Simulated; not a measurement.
# I2Li2O4H8, r2SCAN: a self-consistent calculation at fixed positions

Program: an electronic-structure code (development build), plane waves with its own PAW datasets. The cell is strained, with displaced atoms. It was generated, and needn't be a real material.

## Input

Lengths are in Å, energies in eV and positions fractional. Keys for the starting density, mixing and convergence are left out.

```yaml
crystal:
  lattice:
    - [5.615365, 0.005089, -0.018413]
    - [2.756089, 6.411785, 0.037557]
    - [1.139368, 3.18987, 6.357495]
  atoms:
    - { symbol: I, position: [0.253629, 0.134441, 0.220705] }
    - { symbol: I, position: [0.753001, 0.867454, 0.7765] }
    - { symbol: Li, position: [0.300351, 0.404642, 0.483764] }
    - { symbol: Li, position: [0.696379, 0.595363, 0.519168] }
    - { symbol: O, position: [0.98612, 0.705998, 0.305403] }
    - { symbol: O, position: [0.013206, 0.294726, 0.694006] }
    - { symbol: O, position: [0.609106, 0.480179, 0.309175] }
    - { symbol: O, position: [0.395513, 0.519082, 0.694629] }
    - { symbol: H, position: [0.981723, 0.712535, 0.166087] }
    - { symbol: H, position: [0.022908, 0.289083, 0.829756] }
    - { symbol: H, position: [0.07776, 0.815129, 0.285715] }
    - { symbol: H, position: [0.930924, 0.180445, 0.719102] }
    - { symbol: H, position: [0.562997, 0.626152, 0.178296] }
    - { symbol: H, position: [0.429762, 0.371206, 0.827936] }
    - { symbol: H, position: [0.729318, 0.360528, 0.270088] }
    - { symbol: H, position: [0.278824, 0.635861, 0.731487] }
kpoints:
  mp_grid: { grid: [4, 3, 3], shift: [0.5, 0.5, 0.5] }
magnetization:
  spin_polarized: false
scf:
  occupations: { method: fermi_dirac, width: 0.1053 }
  lower_state_search: "off"
hamiltonian:
  pseudopotentials: { kind: paw }
  xc: r2scan
basis:
  ecutwfc: 500
```

## Result

- Free energy: -17876.1507 eV per cell, -1117.2594 eV per atom (its zero depends on the PAW datasets)
- Energy extrapolated to zero smearing: -17876.1507 eV per cell
- Valence electrons: 72
- k-points at the start of the run: 18
- Spin: not polarised

Electrons near each atom are the smooth valence density's integral over a sphere (radii in Å: I 1.40, Li 1.40, O 0.95, H 0.66). The spheres may overlap, only waves up to 11 Å⁻¹ are summed, and the values aren't ionic charges.

| Atom | Electrons |
|---|---|
| I 1 | 15.12 |
| I 2 | 15.12 |
| Li 3 | 2.85 |
| Li 4 | 2.87 |
| O 5 | 5.96 |
| O 6 | 6.00 |
| O 7 | 6.02 |
| O 8 | 6.03 |
| H 9 | 0.99 |
| H 10 | 1.04 |
| H 11 | 0.91 |
| H 12 | 0.95 |
| H 13 | 1.02 |
| H 14 | 0.98 |
| H 15 | 1.02 |
| H 16 | 1.10 |

Long-wave Fourier components of the smooth valence density, as its integral over the cell times exp(-iG·r), in electrons:

| h k l | d, Å | Re | Im |
|---|---|---|---|
| 0 0 1 | 6.338 | -6.71 | 0.14 |
| 0 1 1 | 5.731 | 1.40 | -0.12 |
| 0 1 0 | 5.709 | -0.52 | -0.14 |
| 1 0 0 | 5.153 | 2.04 | 0.07 |
| 1 1 0 | 4.812 | -14.1 | 0.42 |
| 1 1 1 | 4.695 | -17.6 | 0.60 |
| 1 0 -1 | 4.078 | 17.6 | -0.72 |
| 1 0 1 | 3.923 | -16.2 | 0.04 |
| 0 1 2 | 3.535 | -16.8 | -0.37 |
| 0 1 -1 | 3.520 | 17.4 | -0.18 |
| 1 2 1 | 3.388 | 0.34 | -0.12 |
| 1 1 -1 | 3.319 | 6.22 | -0.31 |
| 1 -1 -1 | 3.318 | 30.4 | -0.54 |
| 1 -1 0 | 3.270 | 24.3 | -0.29 |

This state isn't known to be the ground state.
